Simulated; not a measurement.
# Al2PbSe4S, r2SCAN: a self-consistent calculation at fixed positions

Program: an electronic-structure code (development build), plane waves with its own PAW datasets. The cell is a crystal's, with a point defect. It was generated, and needn't be a real material.

## Input

Lengths are in Å, energies in eV and positions fractional. Keys for the starting density, mixing and convergence are left out.

```yaml
crystal:
  lattice:
    - [-0.017145, 5.914095, 0.023129]
    - [5.879817, -0.017145, 0.003845]
    - [2.927718, 2.926716, -5.512587]
  atoms:
    - { symbol: Al, position: [0.738062, 0.21635, 0.50772] }
    - { symbol: Pb, position: [0.015847, 0.024753, 0.984259] }
    - { symbol: Se, position: [0.351123, 0.394824, 0.808366] }
    - { symbol: Se, position: [0.595627, 0.108611, 0.266849] }
    - { symbol: Se, position: [0.864967, 0.843278, 0.741984] }
    - { symbol: Se, position: [0.13077, 0.595955, 0.307462] }
    - { symbol: Al, position: [0.48387, 0.468773, 0.03383] }
    - { symbol: S, position: [0.249728, 0.254163, 0.528811] }
kpoints:
  mp_grid: { grid: [4, 4, 3], shift: [0.0, 0.5, 0.5] }
magnetization:
  spin_polarized: false
scf:
  occupations: { method: fermi_dirac }
  lower_state_search: "off"
hamiltonian:
  pseudopotentials: { kind: paw }
  xc: r2scan
total_charge: -1
basis:
  ecutwfc: 500
```

## Result

- Free energy: -35811.2713 eV per cell, -4476.4089 eV per atom (its zero depends on the PAW datasets)
- Energy extrapolated to zero smearing: -35811.2297 eV per cell
- Valence electrons: 91
- k-points at the start of the run: 24
- Spin: not polarised

Electrons near each atom are the smooth valence density's integral over a sphere (radii in Å: Al 1.40, Pb 1.40, Se 1.40, S 1.32). The spheres may overlap, only waves up to 11 Å⁻¹ are summed, and the values aren't ionic charges.

| Atom | Electrons |
|---|---|
| Al 1 | 1.98 |
| Pb 2 | 12.36 |
| Se 3 | 15.42 |
| Se 4 | 15.29 |
| Se 5 | 15.19 |
| Se 6 | 15.18 |
| Al 7 | 2.48 |
| S 8 | 5.67 |

Long-wave Fourier components of the smooth valence density, as its integral over the cell times exp(-iG·r), in electrons:

| h k l | d, Å | Re | Im |
|---|---|---|---|
| 0 0 1 | 5.526 | 4.48 | 1.87 |
| 1 0 0 | 5.231 | 8.10 | -7.35 |
| 1 0 1 | 5.197 | 3.02 | 5.27 |
| 0 1 0 | 5.194 | 5.52 | -5.93 |
| 0 1 1 | 5.188 | 3.60 | -2.66 |
| 1 -1 0 | 4.182 | 13.7 | 4.17 |
| 1 1 1 | 4.157 | 14.4 | -2.48 |
| 1 -1 -1 | 3.342 | 15.3 | -44.8 |
| 1 1 0 | 3.333 | -2.08 | 44.1 |
| 1 -1 1 | 3.327 | 15.0 | 46.1 |
| 1 1 2 | 3.312 | -2.17 | -40.1 |
| 1 0 -1 | 3.138 | 3.56 | -4.05 |
| 0 1 -1 | 3.124 | 9.37 | -1.24 |
| 0 1 2 | 3.120 | 7.94 | -15.5 |

This state isn't known to be the ground state.
